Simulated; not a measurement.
# Eu2Si2O6, PBE +U: a self-consistent calculation at fixed positions

Program: an electronic-structure code (development build), plane waves with its own PAW datasets. The cell is a known structure type with other elements put in, at an estimated volume. It was generated, and needn't be a real material.

## Input

Lengths are in Å, energies in eV and positions fractional. Keys for the starting density, mixing and convergence are left out.

```yaml
crystal:
  lattice:
    - [2.71178222, 4.69693704, 0.0]
    - [-2.71178222, 4.69693704, 0.0]
    - [0.0, -3.13129169, 6.25270569]
  atoms:
    - { symbol: Eu, position: [0.0, 0.0, 0.0], spin: 7.0 }
    - { symbol: Eu, position: [0.5, 0.5, 0.5], spin: -7.0 }
    - { symbol: Si, position: [0.25, 0.25, 0.75] }
    - { symbol: Si, position: [0.75, 0.75, 0.25] }
    - { symbol: O, position: [0.5058, 0.9942, 0.75] }
    - { symbol: O, position: [0.25, 0.5058, 0.75] }
    - { symbol: O, position: [0.9942, 0.25, 0.75] }
    - { symbol: O, position: [0.4942, 0.0058, 0.25] }
    - { symbol: O, position: [0.75, 0.4942, 0.25] }
    - { symbol: O, position: [0.0058, 0.75, 0.25] }
kpoints:
  mp_grid: { grid: [4, 4, 3], shift: [0.0, 0.0, 0.5] }
magnetization:
  spin_polarized: true
scf:
  occupations: { method: fermi_dirac }
hamiltonian:
  pseudopotentials: { kind: paw }
  xc: pbe
  hubbard:
    projectors: all-electron-ortho-atomic
    sites:
      - { species: Eu, l: f, u_eff: 5.85 }
      - { species: O, l: p, u_eff: 0.0 }
    v: [{ species: [Eu, O], l: [f, p], v: 0.22, r_cut: 3.094 }]
basis:
  ecutwfc: 420
```

## Result

- Free energy: -22212.8765 eV per cell, -2221.2877 eV per atom (its zero depends on the PAW datasets)
- Energy extrapolated to zero smearing: -22212.8765 eV per cell
- Valence electrons: 78
- k-points at the start of the run: 26
- Spin: collinear
- Total spin moment of the cell: about 0.0 μB

Electrons near each atom are the smooth valence density's integral over a sphere (radii in Å: Eu 1.40, Si 1.40, O 0.95). The spheres may overlap, only waves up to 11 Å⁻¹ are summed, and the values aren't ionic charges. The spin moments are the program's own, from other spheres that don't overlap.

| Atom | Electrons | Spin moment, μB |
|---|---|---|
| Eu 1 | 14.82 | 6.80 |
| Eu 2 | 14.82 | -6.80 |
| Si 3 | 10.18 | 0.00 |
| Si 4 | 10.18 | 0.00 |
| O 5 | 6.01 | 0.00 |
| O 6 | 6.01 | 0.00 |
| O 7 | 6.01 | 0.00 |
| O 8 | 6.01 | 0.00 |
| O 9 | 6.01 | 0.00 |
| O 10 | 6.01 | 0.00 |

Long-wave Fourier components of the smooth valence density, as its integral over the cell times exp(-iG·r), in electrons:

| h k l | d, Å | Re | Im |
|---|---|---|---|
| 1 0 -1 | 4.200 | 11.1 | 0.00 |
| 1 1 0 | 4.200 | 11.1 | 0.00 |
| 0 1 -1 | 4.200 | 11.1 | 0.00 |
| 0 1 1 | 3.319 | 33.0 | 0.00 |
| 1 0 1 | 3.319 | 33.0 | 0.00 |
| 1 1 -2 | 3.319 | 33.0 | 0.00 |
| 0 0 2 | 3.126 | -10.5 | 0.00 |
| 1 -1 0 | 2.712 | 10.1 | 0.00 |
| 2 1 -1 | 2.712 | 10.1 | 0.00 |
| 1 2 -1 | 2.712 | 10.1 | 0.00 |
| 1 -1 1 | 2.488 | -16.5 | 0.00 |
| 1 -1 -1 | 2.488 | 16.5 | 0.00 |
| 2 1 0 | 2.488 | 16.5 | 0.00 |
| 2 1 -2 | 2.488 | -16.5 | 0.00 |

This state isn't known to be the ground state.
